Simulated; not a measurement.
# Co6N2, a composed functional: a self-consistent calculation at fixed positions

Program: an electronic-structure code (development build), plane waves with its own PAW datasets. The cell is a known structure type with other elements put in, then strained and with its atoms displaced. It was generated, and needn't be a real material.

## Input

Lengths are in Å, energies in eV and positions fractional. Keys for the starting density, mixing and convergence are left out.

```yaml
crystal:
  lattice:
    - [4.608154, 0.054522, 0.137]
    - [-2.256859, 4.109061, -0.115067]
    - [0.127646, -0.0501, 4.216607]
  atoms:
    - { symbol: Co, position: [0.019404, 0.667384, 0.259682] }
    - { symbol: Co, position: [0.32977, 0.349844, 0.252786] }
    - { symbol: Co, position: [0.658561, 0.998221, 0.239367] }
    - { symbol: Co, position: [0.318462, 0.007635, 0.726158] }
    - { symbol: Co, position: [0.654663, 0.664776, 0.768239] }
    - { symbol: Co, position: [0.97951, 0.313328, 0.763529] }
    - { symbol: "N", position: [0.345455, 0.660287, 0.510104] }
    - { symbol: "N", position: [0.6804, 0.35049, 0.004647] }
kpoints:
  mp_grid: { grid: [5, 4, 4], shift: [0.0, 0.5, 0.5] }
magnetization:
  spin_polarized: false
scf:
  occupations: { method: fermi_dirac }
  lower_state_search: "off"
hamiltonian:
  pseudopotentials: { kind: paw }
  xc:
    exchange: { pbe: { weight: 1.0, kappa: 0.626, mu: 0.2247 } }
    correlation: lda
basis:
  ecutwfc: 420
```

## Result

- Free energy: -31704.6948 eV per cell, -3963.0868 eV per atom (its zero depends on the PAW datasets)
- Energy extrapolated to zero smearing: -31704.4540 eV per cell
- Valence electrons: 112
- k-points at the start of the run: 40
- Spin: not polarised

Electrons near each atom are the smooth valence density's integral over a sphere (radii in Å: Co 1.39, N 1.02). The spheres may overlap, only waves up to 11 Å⁻¹ are summed, and the values aren't ionic charges.

| Atom | Electrons |
|---|---|
| Co 1 | 17.21 |
| Co 2 | 17.62 |
| Co 3 | 17.19 |
| Co 4 | 17.11 |
| Co 5 | 17.39 |
| Co 6 | 17.48 |
| N 7 | 5.28 |
| N 8 | 5.26 |

Long-wave Fourier components of the smooth valence density, as its integral over the cell times exp(-iG·r), in electrons:

| h k l | d, Å | Re | Im |
|---|---|---|---|
| 0 0 1 | 4.210 | 0.56 | -0.11 |
| 0 1 0 | 4.135 | -4.17 | -0.42 |
| 1 0 0 | 4.063 | -4.15 | -1.31 |
| 1 -1 0 | 3.980 | -3.65 | 2.58 |
| 1 -1 1 | 2.989 | 2.87 | 1.46 |
| 0 1 -1 | 2.986 | -3.88 | -7.76 |
| 1 0 1 | 2.986 | -2.01 | 10.2 |
| 0 1 1 | 2.915 | 0.12 | -3.26 |
| 1 0 -1 | 2.865 | 2.75 | 8.93 |
| 1 -1 -1 | 2.804 | -0.66 | -4.74 |
| 1 1 0 | 2.390 | -22.3 | -1.72 |
| 1 -2 0 | 2.340 | -27.3 | -1.57 |
| 2 -1 0 | 2.300 | -31.3 | -3.40 |
| 0 0 2 | 2.105 | -54.5 | 0.84 |

This state isn't known to be the ground state.
